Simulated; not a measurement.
# SO, r2SCAN: a self-consistent calculation at fixed positions

Program: an electronic-structure code (development build), plane waves with its own PAW datasets. The system is an isolated atom, molecule or cluster in a periodic box.

## Input

Lengths are in Å, energies in eV and positions fractional. Keys for the starting density, mixing and convergence are left out.

```yaml
crystal:
  lattice:
    - [8.966691, 0.0, 0.0]
    - [0.0, 10.83941, 0.0]
    - [0.0, 0.0, 10.736102]
  atoms:
    - { symbol: S, position: [0.984032, 0.142159, 0.646244] }
    - { symbol: O, position: [0.990899, 0.323497, 0.746331] }
kpoints:
  mp_grid: { grid: [1, 1, 1], shift: [0.0, 0.0, 0.0] }
magnetization:
  spin_polarized: false
scf:
  occupations: { method: fermi_dirac }
  lower_state_search: "off"
hamiltonian:
  pseudopotentials: { kind: paw }
  xc: r2scan
basis:
  ecutwfc: 500
```

## Result

- Free energy: -1466.4947 eV per cell, -733.2474 eV per atom (its zero depends on the PAW datasets)
- Energy extrapolated to zero smearing: -1466.3561 eV per cell
- Valence electrons: 12
- k-points at the start of the run: 1
- Spin: not polarised

Electrons near each atom are the smooth valence density's integral over a sphere (radii in Å: S 1.32, O 0.95). The spheres may overlap, only waves up to 11 Å⁻¹ are summed, and the values aren't ionic charges.

| Atom | Electrons |
|---|---|
| S 1 | 4.64 |
| O 2 | 5.13 |

Long-wave Fourier components of the smooth valence density, as its integral over the cell times exp(-iG·r), in electrons:

| h k l | d, Å | Re | Im |
|---|---|---|---|
| 0 1 0 | 10.839 | 0.72 | -9.64 |
| 0 0 1 | 10.736 | -3.42 | 10.3 |
| 1 0 0 | 8.967 | 11.1 | 0.86 |
| 0 1 1 | 7.628 | 6.55 | 2.48 |
| 0 1 -1 | 7.628 | -10.2 | 2.58 |
| 1 1 0 | 6.909 | 1.18 | -8.80 |
| 1 -1 0 | 6.909 | -0.18 | 9.12 |
| 1 0 1 | 6.882 | -3.80 | 9.29 |
| 1 0 -1 | 6.882 | -2.36 | -9.89 |
| 1 1 1 | 5.810 | 5.86 | 2.50 |
| 1 1 -1 | 5.810 | -9.57 | 1.74 |
| 1 -1 1 | 5.810 | -9.30 | -3.21 |
| 1 -1 -1 | 5.810 | 6.49 | -1.69 |
| 0 2 0 | 5.420 | -4.33 | 0.02 |

This state isn't known to be the ground state.
